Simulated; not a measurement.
# Ba2O6NH3, PBE: a self-consistent calculation at fixed positions

Program: an electronic-structure code (development build), plane waves with its own PAW datasets. The cell is a slab in vacuum. It was generated, and needn't be a real material.

## Input

Lengths are in Å, energies in eV and positions fractional. Keys for the starting density, mixing and convergence are left out.

```yaml
crystal:
  lattice:
    - [3.825628, 0.0, 0.0]
    - [-0.071744, 12.149355, 0.0]
    - [0.0, 0.0, 11.580564]
  atoms:
    - { symbol: Ba, position: [0.02018, 0.513562, 0.102404] }
    - { symbol: Ba, position: [0.990106, 0.843547, 0.116137] }
    - { symbol: O, position: [0.020436, 0.259015, 0.054953] }
    - { symbol: O, position: [0.012028, 0.08784, 0.049036] }
    - { symbol: O, position: [0.993937, 0.188385, 0.213763] }
    - { symbol: "N", position: [0.000688, 0.181387, 0.109537] }
    - { symbol: O, position: [0.494348, 0.686467, 0.136078] }
    - { symbol: O, position: [0.490707, 0.957254, 0.236389] }
    - { symbol: O, position: [0.495338, 0.404529, 0.244757] }
    - { symbol: H, position: [0.494156, 0.679907, 0.230811] }
    - { symbol: H, position: [0.493992, 0.029743, 0.210564] }
    - { symbol: H, position: [0.544083, 0.334662, 0.204915] }
kpoints:
  mp_grid: { grid: [5, 2, 1], shift: [0.0, 0.5, 0.0] }
magnetization:
  spin_polarized: false
scf:
  occupations: { method: fermi_dirac }
  lower_state_search: "off"
hamiltonian:
  pseudopotentials: { kind: paw }
  xc: pbe
basis:
  ecutwfc: 420
```

## Result

- Free energy: -15732.9258 eV per cell, -1311.0772 eV per atom (its zero depends on the PAW datasets)
- Energy extrapolated to zero smearing: -15732.9021 eV per cell
- Valence electrons: 64
- k-points at the start of the run: 5
- Spin: not polarised

Electrons near each atom are the smooth valence density's integral over a sphere (radii in Å: Ba 1.40, O 0.95, N 1.02, H 0.66). The spheres may overlap, only waves up to 11 Å⁻¹ are summed, and the values aren't ionic charges.

| Atom | Electrons |
|---|---|
| Ba 1 | 7.32 |
| Ba 2 | 7.35 |
| O 3 | 6.27 |
| O 4 | 5.81 |
| O 5 | 6.04 |
| N 6 | 7.14 |
| O 7 | 5.70 |
| O 8 | 5.78 |
| O 9 | 5.69 |
| H 10 | 0.78 |
| H 11 | 1.15 |
| H 12 | 1.01 |

Long-wave Fourier components of the smooth valence density, as its integral over the cell times exp(-iG·r), in electrons:

| h k l | d, Å | Re | Im |
|---|---|---|---|
| 0 1 0 | 12.149 | 3.81 | -7.38 |
| 0 0 1 | 11.581 | 35.1 | -43.4 |
| 0 1 1 | 8.383 | -1.37 | -5.69 |
| 0 1 -1 | 8.383 | 5.74 | -1.69 |
| 0 2 0 | 6.075 | -2.44 | -2.02 |
| 0 0 2 | 5.790 | -6.93 | -35.2 |
| 0 2 1 | 5.380 | -2.91 | -5.79 |
| 0 2 -1 | 5.380 | -6.24 | -6.41 |
| 0 1 2 | 5.227 | 0.58 | -1.73 |
| 0 1 -2 | 5.227 | -0.13 | -0.21 |
| 0 2 2 | 4.191 | -9.27 | -2.01 |
| 0 2 -2 | 4.191 | 1.41 | -13.1 |
| 0 3 0 | 4.050 | -6.12 | 1.44 |
| 0 0 3 | 3.860 | -11.2 | -7.76 |

This state isn't known to be the ground state.
